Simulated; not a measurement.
# Tb2O4, r2SCAN +U: a self-consistent calculation at fixed positions

Program: an electronic-structure code (development build), plane waves with its own PAW datasets. The cell is a known structure type with other elements put in, at an estimated volume. It was generated, and needn't be a real material.

## Input

Lengths are in Å, energies in eV and positions fractional. Keys for the starting density, mixing and convergence are left out.

```yaml
crystal:
  lattice:
    - [2.59516968, 2.59516968, 0.0]
    - [-2.59516968, 2.59516968, 0.0]
    - [0.0, 0.0, 5.19033935]
  atoms:
    - { symbol: Tb, position: [0.0, 0.0, 0.0], spin: 7.0 }
    - { symbol: Tb, position: [0.5, 0.5, 0.5], spin: -7.0 }
    - { symbol: O, position: [0.5, 0.0, 0.25] }
    - { symbol: O, position: [0.0, 0.5, 0.75] }
    - { symbol: O, position: [0.5, 0.0, 0.75] }
    - { symbol: O, position: [0.0, 0.5, 0.25] }
kpoints:
  mp_grid: { grid: [5, 5, 4], shift: [0.0, 0.0, 0.5] }
magnetization:
  spin_polarized: true
scf:
  occupations: { method: fermi_dirac }
hamiltonian:
  pseudopotentials: { kind: paw }
  xc: r2scan
  hubbard:
    projectors: all-electron-ortho-atomic
    sites: [{ species: Tb, l: f, u_eff: 6.37 }]
basis:
  ecutwfc: 500
```

## Result

- Free energy: -22194.8311 eV per cell, -3699.1385 eV per atom (its zero depends on the PAW datasets)
- Energy extrapolated to zero smearing: -22194.8297 eV per cell
- Valence electrons: 62
- k-points at the start of the run: 12
- Spin: collinear
- Total spin moment of the cell: about 0.0 μB

Electrons near each atom are the smooth valence density's integral over a sphere (radii in Å: Tb 1.40, O 0.95). The spheres may overlap, only waves up to 11 Å⁻¹ are summed, and the values aren't ionic charges. The spin moments are the program's own, from other spheres that don't overlap.

| Atom | Electrons | Spin moment, μB |
|---|---|---|
| Tb 1 | 16.81 | 6.64 |
| Tb 2 | 16.81 | -6.64 |
| O 3 | 5.81 | 0.00 |
| O 4 | 5.81 | 0.00 |
| O 5 | 5.81 | 0.00 |
| O 6 | 5.81 | 0.00 |

Long-wave Fourier components of the smooth valence density, as its integral over the cell times exp(-iG·r), in electrons:

| h k l | d, Å | Re | Im |
|---|---|---|---|
| 0 1 1 | 2.997 | 22.6 | 0.00 |
| 0 1 -1 | 2.997 | 22.6 | 0.00 |
| 1 0 1 | 2.997 | 22.6 | 0.00 |
| 1 0 -1 | 2.997 | 22.6 | 0.00 |
| 1 1 0 | 2.595 | 3.39 | 0.00 |
| 1 -1 0 | 2.595 | 3.39 | 0.00 |
| 0 0 2 | 2.595 | 3.39 | 0.00 |
| 0 2 0 | 1.835 | 23.7 | 0.00 |
| 2 0 0 | 1.835 | 23.7 | 0.00 |
| 1 1 2 | 1.835 | 23.7 | 0.00 |
| 1 1 -2 | 1.835 | 23.7 | 0.00 |
| 1 -1 2 | 1.835 | 23.7 | 0.00 |
| 1 -1 -2 | 1.835 | 23.7 | 0.00 |
| 1 2 1 | 1.565 | 9.67 | 0.00 |

This state isn't known to be the ground state. An open f shell has many self-consistent states, and a run often ends in a higher one.
